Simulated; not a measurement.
# NdBi2O4Br, a composed functional: a self-consistent calculation at fixed positions

Program: an electronic-structure code (development build), plane waves with its own PAW datasets. The cell is a known structure type with other elements put in, at an estimated volume. It was generated, and needn't be a real material.

## Input

Lengths are in Å, energies in eV and positions fractional. Keys for the starting density, mixing and convergence are left out.

```yaml
crystal:
  lattice:
    - [3.98304257, 0.0, 0.0]
    - [0.0, 3.98304257, 0.0]
    - [0.0, 0.0, 9.16082442]
  atoms:
    - { symbol: Nd, position: [0.0, 0.0, 0.0] }
    - { symbol: Bi, position: [0.5, 0.5, 0.7155] }
    - { symbol: Bi, position: [0.5, 0.5, 0.2845] }
    - { symbol: O, position: [0.5, 0.0, 0.836] }
    - { symbol: O, position: [0.0, 0.5, 0.836] }
    - { symbol: O, position: [0.5, 0.0, 0.164] }
    - { symbol: O, position: [0.0, 0.5, 0.164] }
    - { symbol: Br, position: [0.0, 0.0, 0.5] }
kpoints:
  mp_grid: { grid: [5, 5, 2], shift: [0.0, 0.0, 0.5] }
magnetization:
  spin_polarized: false
scf:
  occupations: { method: methfessel_paxton, width: 0.0944 }
  lower_state_search: "off"
hamiltonian:
  pseudopotentials: { kind: paw }
  xc: { exchange: { pbe: 0.24, rpbe: 0.76 }, correlation: vwn5 }
basis:
  ecutwfc: 420
```

## Result

- Free energy: -37561.4562 eV per cell, -4695.1820 eV per atom (its zero depends on the PAW datasets)
- Energy extrapolated to zero smearing: -37561.4497 eV per cell
- Valence electrons: 75
- k-points at the start of the run: 6
- Spin: not polarised

Electrons near each atom are the smooth valence density's integral over a sphere (radii in Å: Nd 1.40, Bi 1.40, O 0.95, Br 1.40). The spheres may overlap, only waves up to 11 Å⁻¹ are summed, and the values aren't ionic charges.

| Atom | Electrons |
|---|---|
| Nd 1 | 11.47 |
| Bi 2 | 12.66 |
| Bi 3 | 12.66 |
| O 4 | 5.70 |
| O 5 | 5.70 |
| O 6 | 5.70 |
| O 7 | 5.70 |
| Br 8 | 6.15 |

Long-wave Fourier components of the smooth valence density, as its integral over the cell times exp(-iG·r), in electrons:

| h k l | d, Å | Re | Im |
|---|---|---|---|
| 0 0 1 | 9.161 | 12.4 | 0.00 |
| 0 0 2 | 4.580 | -15.4 | 0.00 |
| 0 1 0 | 3.983 | -6.72 | 0.00 |
| 1 0 0 | 3.983 | -6.72 | 0.00 |
| 0 1 1 | 3.653 | 8.36 | 0.00 |
| 0 1 -1 | 3.653 | 8.36 | 0.00 |
| 1 0 1 | 3.653 | 8.36 | 0.00 |
| 1 0 -1 | 3.653 | 8.36 | 0.00 |
| 0 0 3 | 3.054 | -5.03 | 0.00 |
| 0 1 2 | 3.006 | 23.8 | 0.00 |
| 0 1 -2 | 3.006 | 23.8 | 0.00 |
| 1 0 2 | 3.006 | 23.8 | 0.00 |
| 1 0 -2 | 3.006 | 23.8 | 0.00 |
| 1 1 0 | 2.816 | 5.79 | 0.00 |

A later search on this cell and these settings reached a state 14 meV per atom lower, so the state above isn't the ground state.
